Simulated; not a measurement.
# LuSb, r2SCAN with spin-orbit coupling: a self-consistent calculation at fixed positions

Program: an electronic-structure code (development build), plane waves with its own PAW datasets. The cell is a known structure type with other elements put in, then strained and with its atoms displaced. It was generated, and needn't be a real material.

## Input

Lengths are in Å, energies in eV and positions fractional. Keys for the starting density, mixing and convergence are left out.

```yaml
crystal:
  lattice:
    - [3.746034, 0.023672, 0.044718]
    - [0.023672, 3.689415, -0.0062]
    - [0.036922, -0.005119, 3.107687]
  atoms:
    - { symbol: Lu, position: [0.047895, 0.005254, 0.919655] }
    - { symbol: Sb, position: [0.465033, 0.543627, 0.432892] }
kpoints:
  mp_grid: { grid: [5, 5, 6], shift: [0.0, 0.5, 0.0] }
magnetization:
  noncollinear: true
  spin_orbit: true
scf:
  occupations: { method: fermi_dirac, width: 0.1142 }
hamiltonian:
  pseudopotentials: { kind: paw_fr }
  xc: r2scan
basis:
  ecutwfc: 500
```

## Result

- Free energy: -21207.9579 eV per cell, -10603.9789 eV per atom (its zero depends on the PAW datasets)
- Energy extrapolated to zero smearing: -21207.9400 eV per cell
- Valence electrons: 40
- k-points at the start of the run: 76
- Spin: spinor wavefunctions, with every site's spin moment under 0.01 μB

Electrons near each atom are the smooth valence density's integral over a sphere (radii in Å: Lu 1.40, Sb 1.40). The spheres may overlap, only waves up to 11 Å⁻¹ are summed, and the values aren't ionic charges.

| Atom | Electrons |
|---|---|
| Lu 1 | 23.16 |
| Sb 2 | 13.49 |

Long-wave Fourier components of the smooth valence density, as its integral over the cell times exp(-iG·r), in electrons:

| h k l | d, Å | Re | Im |
|---|---|---|---|
| 1 0 0 | 3.745 | 8.18 | -8.08 |
| 0 1 0 | 3.689 | 9.15 | 2.21 |
| 0 0 1 | 3.107 | 6.84 | 4.67 |
| 1 1 0 | 2.645 | 23.0 | -5.67 |
| 1 -1 0 | 2.611 | 22.1 | -0.48 |
| 1 0 1 | 2.420 | 20.4 | 7.35 |
| 0 1 -1 | 2.381 | 18.1 | -12.1 |
| 0 1 1 | 2.372 | 20.0 | 7.68 |
| 1 0 -1 | 2.364 | 17.0 | -11.9 |
| 1 1 1 | 2.029 | 7.03 | 0.06 |
| 1 -1 1 | 2.018 | 8.72 | -1.62 |
| 1 1 -1 | 2.000 | 3.27 | -6.68 |
| 1 -1 -1 | 1.980 | 3.26 | -9.06 |
| 2 0 0 | 1.873 | 14.4 | -4.37 |

This state isn't known to be the ground state.
